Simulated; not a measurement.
# Mo2As4, a composed functional: a self-consistent calculation at fixed positions

Program: an electronic-structure code (development build), plane waves with its own PAW datasets. The cell is strained, with displaced atoms. It was generated, and needn't be a real material.

## Input

Lengths are in Å, energies in eV and positions fractional. Keys for the starting density, mixing and convergence are left out.

```yaml
crystal:
  lattice:
    - [0.003503, 3.120981, 0.005934]
    - [4.679238, -1.555679, 0.065764]
    - [-0.875228, 1.547597, -6.73707]
  atoms:
    - { symbol: Mo, position: [0.903474, 0.389956, 0.708074] }
    - { symbol: Mo, position: [0.1137, 0.584658, 0.283363] }
    - { symbol: As, position: [0.168881, 0.269513, 0.953113] }
    - { symbol: As, position: [0.83116, 0.757127, 0.030686] }
    - { symbol: As, position: [0.546856, 0.813932, 0.603281] }
    - { symbol: As, position: [0.393843, 0.199255, 0.37282] }
kpoints:
  mp_grid: { grid: [6, 4, 3], shift: [0.5, 0.0, 0.0] }
magnetization:
  spin_polarized: false
scf:
  occupations: { method: fermi_dirac }
  lower_state_search: "off"
hamiltonian:
  pseudopotentials: { kind: paw }
  xc: { exchange: r2scan, correlation: pbesol }
basis:
  ecutwfc: 500
```

## Result

- Free energy: -29430.6552 eV per cell, -4905.1092 eV per atom (its zero depends on the PAW datasets)
- Energy extrapolated to zero smearing: -29430.6105 eV per cell
- Valence electrons: 88
- k-points at the start of the run: 36
- Spin: not polarised

Electrons near each atom are the smooth valence density's integral over a sphere (radii in Å: Mo 1.40, As 1.40). The spheres may overlap, only waves up to 11 Å⁻¹ are summed, and the values aren't ionic charges.

| Atom | Electrons |
|---|---|
| Mo 1 | 12.97 |
| Mo 2 | 12.91 |
| As 3 | 14.62 |
| As 4 | 14.39 |
| As 5 | 14.24 |
| As 6 | 14.32 |

Long-wave Fourier components of the smooth valence density, as its integral over the cell times exp(-iG·r), in electrons:

| h k l | d, Å | Re | Im |
|---|---|---|---|
| 0 0 1 | 6.726 | 0.32 | -0.33 |
| 0 1 0 | 4.633 | -9.73 | -1.71 |
| 0 1 -1 | 4.100 | -5.53 | -0.48 |
| 0 1 1 | 3.583 | -1.65 | 0.62 |
| 0 0 2 | 3.363 | 6.11 | 1.53 |
| 0 1 -2 | 2.929 | -12.1 | 5.59 |
| 1 0 0 | 2.920 | 4.36 | -3.90 |
| 1 -1 1 | 2.913 | 3.79 | -3.00 |
| 1 -1 0 | 2.862 | 4.30 | 3.93 |
| 1 0 1 | 2.861 | 8.61 | 2.83 |
| 0 1 2 | 2.553 | 31.0 | 2.84 |
| 1 0 -1 | 2.528 | 27.1 | 1.24 |
| 1 -1 2 | 2.518 | 36.2 | 7.29 |
| 1 -1 -1 | 2.421 | 28.1 | 1.68 |

This state isn't known to be the ground state.
